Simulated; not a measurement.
# K2S4Lu2, revPBE: a self-consistent calculation at fixed positions

Program: an electronic-structure code (development build), plane waves with its own PAW datasets. The cell is a known structure type with other elements put in, at an estimated volume, with no exact symmetry. It was generated, and needn't be a real material.

## Input

Lengths are in Å, energies in eV and positions fractional. Keys for the starting density, mixing and convergence are left out.

```yaml
crystal:
  lattice:
    - [3.43276321, 0.01025054, -0.05212666]
    - [-1.70750378, 2.96912325, 0.02771352]
    - [-0.25523865, 0.00933202, 17.11819498]
  atoms:
    - { symbol: K, position: [0.958056, 0.892125, 0.97589] }
    - { symbol: K, position: [0.949043, 0.070092, 0.480218] }
    - { symbol: S, position: [0.361827, 0.755389, 0.158155] }
    - { symbol: S, position: [0.727983, 0.339435, 0.651529] }
    - { symbol: S, position: [0.256126, 0.638272, 0.335404] }
    - { symbol: S, position: [0.667832, 0.293911, 0.833474] }
    - { symbol: Lu, position: [0.966292, 0.025956, 0.256907] }
    - { symbol: Lu, position: [0.989446, 0.996043, 0.732333] }
kpoints:
  mp_grid: { grid: [6, 6, 1], shift: [0.5, 0.5, 0.0] }
magnetization:
  spin_polarized: false
scf:
  occupations: { method: fermi_dirac, width: 0.0307 }
  lower_state_search: "off"
hamiltonian:
  pseudopotentials: { kind: paw }
  xc: revpbe
total_charge: 2
basis:
  ecutwfc: 420
```

## Result

- Free energy: -36208.0319 eV per cell, -4526.0040 eV per atom (its zero depends on the PAW datasets)
- Energy extrapolated to zero smearing: -36208.0183 eV per cell
- Valence electrons: 90
- k-points at the start of the run: 18
- Spin: not polarised

Electrons near each atom are the smooth valence density's integral over a sphere (radii in Å: K 1.40, S 1.32, Lu 1.40). The spheres may overlap, only waves up to 11 Å⁻¹ are summed, and the values aren't ionic charges.

| Atom | Electrons |
|---|---|
| K 1 | 7.81 |
| K 2 | 7.81 |
| S 3 | 5.19 |
| S 4 | 5.56 |
| S 5 | 5.63 |
| S 6 | 5.25 |
| Lu 7 | 23.36 |
| Lu 8 | 23.30 |

Long-wave Fourier components of the smooth valence density, as its integral over the cell times exp(-iG·r), in electrons:

| h k l | d, Å | Re | Im |
|---|---|---|---|
| 0 0 1 | 17.112 | -4.10 | 0.01 |
| 0 0 2 | 8.556 | -40.2 | 0.66 |
| 0 0 3 | 5.704 | 9.76 | 2.01 |
| 0 0 4 | 4.278 | 38.7 | 10.5 |
| 0 0 5 | 3.422 | -13.5 | -1.79 |
| 1 0 0 | 2.980 | 40.2 | 7.97 |
| 0 1 0 | 2.974 | 38.8 | -1.49 |
| 1 -1 0 | 2.965 | 33.4 | 8.29 |
| 1 0 -1 | 2.949 | 1.71 | -1.13 |
| 1 -1 -1 | 2.934 | -13.5 | -7.19 |
| 0 1 1 | 2.931 | 2.01 | 5.47 |
| 0 1 -1 | 2.930 | -5.78 | 5.85 |
| 1 0 1 | 2.923 | -9.21 | -0.14 |
| 1 -1 1 | 2.908 | 10.4 | -4.29 |

This state isn't known to be the ground state.
